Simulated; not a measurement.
# SbSr2O6Er, PBE: a self-consistent calculation at fixed positions

Program: an electronic-structure code (development build), plane waves with its own PAW datasets. The cell is a known structure type with other elements put in, then strained and with its atoms displaced. It was generated, and needn't be a real material.

## Input

Lengths are in Å, energies in eV and positions fractional. Keys for the starting density, mixing and convergence are left out.

```yaml
crystal:
  lattice:
    - [-0.007332, 4.132581, 4.131336]
    - [4.118911, 0.001362, 4.122642]
    - [4.110808, 4.115784, 0.009465]
  atoms:
    - { symbol: Sb, position: [0.007109, 0.003813, 0.000832] }
    - { symbol: Sr, position: [0.261895, 0.251942, 0.232296] }
    - { symbol: Sr, position: [0.769554, 0.730656, 0.741824] }
    - { symbol: O, position: [0.77082, 0.251799, 0.234016] }
    - { symbol: O, position: [0.203365, 0.75924, 0.231609] }
    - { symbol: O, position: [0.235956, 0.759837, 0.75347] }
    - { symbol: O, position: [0.770516, 0.236723, 0.753271] }
    - { symbol: O, position: [0.244763, 0.233515, 0.773504] }
    - { symbol: O, position: [0.808667, 0.770567, 0.192938] }
    - { symbol: Er, position: [0.478629, 0.516847, 0.519605] }
kpoints:
  mp_grid: { grid: [4, 4, 4], shift: [0.5, 0.0, 0.0] }
magnetization:
  spin_polarized: false
scf:
  occupations: { method: fermi_dirac }
  lower_state_search: "off"
hamiltonian:
  pseudopotentials: { kind: paw }
  xc: pbe
basis:
  ecutwfc: 420
```

## Result

- Free energy: -29071.4395 eV per cell, -2907.1439 eV per atom (its zero depends on the PAW datasets)
- Energy extrapolated to zero smearing: -29071.1104 eV per cell
- Valence electrons: 93
- k-points at the start of the run: 32
- Spin: not polarised

Electrons near each atom are the smooth valence density's integral over a sphere (radii in Å: Sb 1.40, Sr 1.40, O 0.95, Er 1.40). The spheres may overlap, only waves up to 11 Å⁻¹ are summed, and the values aren't ionic charges.

| Atom | Electrons |
|---|---|
| Sb 1 | 14.85 |
| Sr 2 | 7.98 |
| Sr 3 | 7.98 |
| O 4 | 5.71 |
| O 5 | 5.86 |
| O 6 | 5.79 |
| O 7 | 5.72 |
| O 8 | 5.77 |
| O 9 | 5.83 |
| Er 10 | 20.43 |

Long-wave Fourier components of the smooth valence density, as its integral over the cell times exp(-iG·r), in electrons:

| h k l | d, Å | Re | Im |
|---|---|---|---|
| 1 0 0 | 4.772 | -0.39 | -3.08 |
| 1 1 1 | 4.760 | -3.65 | 1.14 |
| 0 1 0 | 4.758 | -5.08 | 1.55 |
| 0 0 1 | 4.746 | -1.85 | 2.48 |
| 1 0 1 | 4.123 | 26.3 | -1.91 |
| 1 1 0 | 4.122 | 26.4 | 2.51 |
| 0 1 1 | 4.119 | 25.4 | -4.33 |
| 2 1 1 | 2.922 | 24.1 | -1.09 |
| 1 -1 0 | 2.919 | 22.5 | -0.26 |
| 1 2 1 | 2.914 | 22.3 | -0.23 |
| 1 0 -1 | 2.913 | 23.3 | 4.74 |
| 0 1 -1 | 2.909 | 23.3 | 0.46 |
| 1 1 2 | 2.909 | 22.6 | -4.26 |
| 2 0 1 | 2.492 | -6.94 | -3.53 |

This state isn't known to be the ground state.
